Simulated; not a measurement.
# Sc2Zn2Si2, a composed functional: a self-consistent calculation at fixed positions

Program: an electronic-structure code (development build), plane waves with its own PAW datasets. The cell is a known structure type with other elements put in, at an estimated volume, with no exact symmetry. It was generated, and needn't be a real material.

## Input

Lengths are in Å, energies in eV and positions fractional. Keys for the starting density, mixing and convergence are left out.

```yaml
crystal:
  lattice:
    - [2.22105171, 3.75971053, 0.04079728]
    - [-2.18179881, 3.7370487, 0.05992839]
    - [-0.03076482, 0.09351658, 6.99190478]
  atoms:
    - { symbol: Sc, position: [0.027576, 0.029084, 0.227738] }
    - { symbol: Sc, position: [0.970517, 0.024203, 0.785547] }
    - { symbol: Zn, position: [0.292758, 0.347747, 0.056238] }
    - { symbol: Zn, position: [0.635841, 0.61919, 0.588089] }
    - { symbol: Si, position: [0.264257, 0.398333, 0.520536] }
    - { symbol: Si, position: [0.686364, 0.62578, 0.98107] }
kpoints:
  mp_grid: { grid: [5, 5, 3], shift: [0.0, 0.5, 0.0] }
magnetization:
  spin_polarized: false
scf:
  occupations: { method: fermi_dirac }
  lower_state_search: "off"
hamiltonian:
  pseudopotentials: { kind: paw }
  xc:
    exchange: { pbe: { weight: 1.0, kappa: 0.629, mu: 0.1765 } }
    correlation: { pbe: { weight: 1.0, beta: 0.044 } }
basis:
  ecutwfc: 420
```

## Result

- Free energy: -12122.0420 eV per cell, -2020.3403 eV per atom (its zero depends on the PAW datasets)
- Energy extrapolated to zero smearing: -12121.9815 eV per cell
- Valence electrons: 54
- k-points at the start of the run: 38
- Spin: not polarised

Electrons near each atom are the smooth valence density's integral over a sphere (radii in Å: Sc 1.40, Zn 1.40, Si 1.40). The spheres may overlap, only waves up to 11 Å⁻¹ are summed, and the values aren't ionic charges.

| Atom | Electrons |
|---|---|
| Sc 1 | 9.49 |
| Sc 2 | 9.59 |
| Zn 3 | 11.50 |
| Zn 4 | 11.48 |
| Si 5 | 3.21 |
| Si 6 | 3.37 |

Long-wave Fourier components of the smooth valence density, as its integral over the cell times exp(-iG·r), in electrons:

| h k l | d, Å | Re | Im |
|---|---|---|---|
| 0 0 1 | 6.990 | 4.50 | 2.64 |
| 1 0 0 | 3.814 | 5.25 | -2.06 |
| 0 1 0 | 3.779 | -0.35 | -3.62 |
| 1 1 0 | 3.747 | 6.53 | -4.67 |
| 0 0 2 | 3.495 | 0.88 | -13.1 |
| 1 0 1 | 3.356 | -4.10 | -13.4 |
| 0 1 1 | 3.354 | -2.58 | -12.6 |
| 1 1 1 | 3.340 | 2.05 | 13.2 |
| 1 0 -1 | 3.340 | 13.8 | -8.50 |
| 0 1 -1 | 3.295 | 9.22 | -8.62 |
| 1 1 -1 | 3.266 | -6.86 | 9.15 |
| 0 1 2 | 2.593 | -16.4 | 8.14 |
| 1 1 2 | 2.591 | -17.6 | 7.03 |
| 1 0 2 | 2.584 | -14.7 | 3.55 |

This state isn't known to be the ground state.
